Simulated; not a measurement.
# Cu3SbS4, LDA: a self-consistent calculation at fixed positions

Program: an electronic-structure code (development build), plane waves with its own PAW datasets. The cell matches entry 9011133 of the Crystallography Open Database, at 1.001 times its volume per atom.

## Input

Lengths are in Å, energies in eV and positions fractional. Keys for the starting density, mixing and convergence are left out.

```yaml
crystal:
  lattice:
    - [-2.69341961, 2.69341961, 5.37883648]
    - [2.69341961, -2.69341961, 5.37883648]
    - [2.69341961, 2.69341961, -5.37883648]
  atoms:
    - { symbol: Cu, position: [0.5, 0.5, 0.0], spin: 1, spin_axis: [-0.29812, -0.80157, -0.51827] }
    - { symbol: Cu, position: [0.75, 0.25, 0.5], spin: 1, spin_axis: [-0.6131, 0.43678, -0.65828] }
    - { symbol: Cu, position: [0.25, 0.75, 0.5], spin: 1, spin_axis: [0.2947, -0.39691, 0.86926] }
    - { symbol: Sb, position: [0.0, 0.0, 0.0] }
    - { symbol: S, position: [0.387, 0.387, 0.51] }
    - { symbol: S, position: [0.613, 0.123, 0.0] }
    - { symbol: S, position: [0.877, 0.877, 0.49] }
    - { symbol: S, position: [0.123, 0.613, 0.0] }
kpoints:
  mp_grid: { grid: [4, 4, 5], shift: [0.5, 0.5, 0.5] }
magnetization:
  noncollinear: true
  spin_orbit: false
scf:
  occupations: { method: fermi_dirac }
hamiltonian:
  pseudopotentials: { kind: paw }
  xc: lda
basis:
  ecutwfc: 420
```

## Result

- Free energy: -29482.9451 eV per cell, -3685.3681 eV per atom (its zero depends on the PAW datasets)
- Energy extrapolated to zero smearing: -29482.9235 eV per cell
- Valence electrons: 96
- k-points at the start of the run: 80
- Spin: spinor wavefunctions, with every site's spin moment under 0.01 μB

Electrons near each atom are the smooth valence density's integral over a sphere (radii in Å: Cu 1.40, Sb 1.40, S 1.32). The spheres may overlap, only waves up to 11 Å⁻¹ are summed, and the values aren't ionic charges.

| Atom | Electrons |
|---|---|
| Cu 1 | 18.69 |
| Cu 2 | 18.83 |
| Cu 3 | 18.83 |
| Sb 4 | 13.30 |
| S 5 | 5.42 |
| S 6 | 5.42 |
| S 7 | 5.42 |
| S 8 | 5.42 |

Long-wave Fourier components of the smooth valence density, as its integral over the cell times exp(-iG·r), in electrons:

| h k l | d, Å | Re | Im |
|---|---|---|---|
| 1 1 -1 | 5.379 | -6.69 | 0.00 |
| 0 1 0 | 4.817 | -5.63 | 0.00 |
| 0 1 -1 | 4.817 | -5.63 | 0.00 |
| 1 0 0 | 4.817 | -5.63 | 0.00 |
| 1 0 -1 | 4.817 | -5.63 | 0.00 |
| 0 0 1 | 3.809 | -5.64 | 0.00 |
| 1 -1 0 | 3.809 | -5.64 | 0.00 |
| 0 2 -1 | 3.109 | 53.4 | -11.0 |
| 1 1 0 | 3.109 | 53.4 | 11.0 |
| 1 1 -2 | 3.109 | 53.4 | 11.0 |
| 2 0 -1 | 3.109 | 53.4 | -11.0 |
| 1 2 -2 | 2.985 | -5.62 | 0.00 |
| 1 2 -1 | 2.985 | -5.62 | 0.00 |
| 2 1 -2 | 2.985 | -5.62 | 0.00 |

This state isn't known to be the ground state.
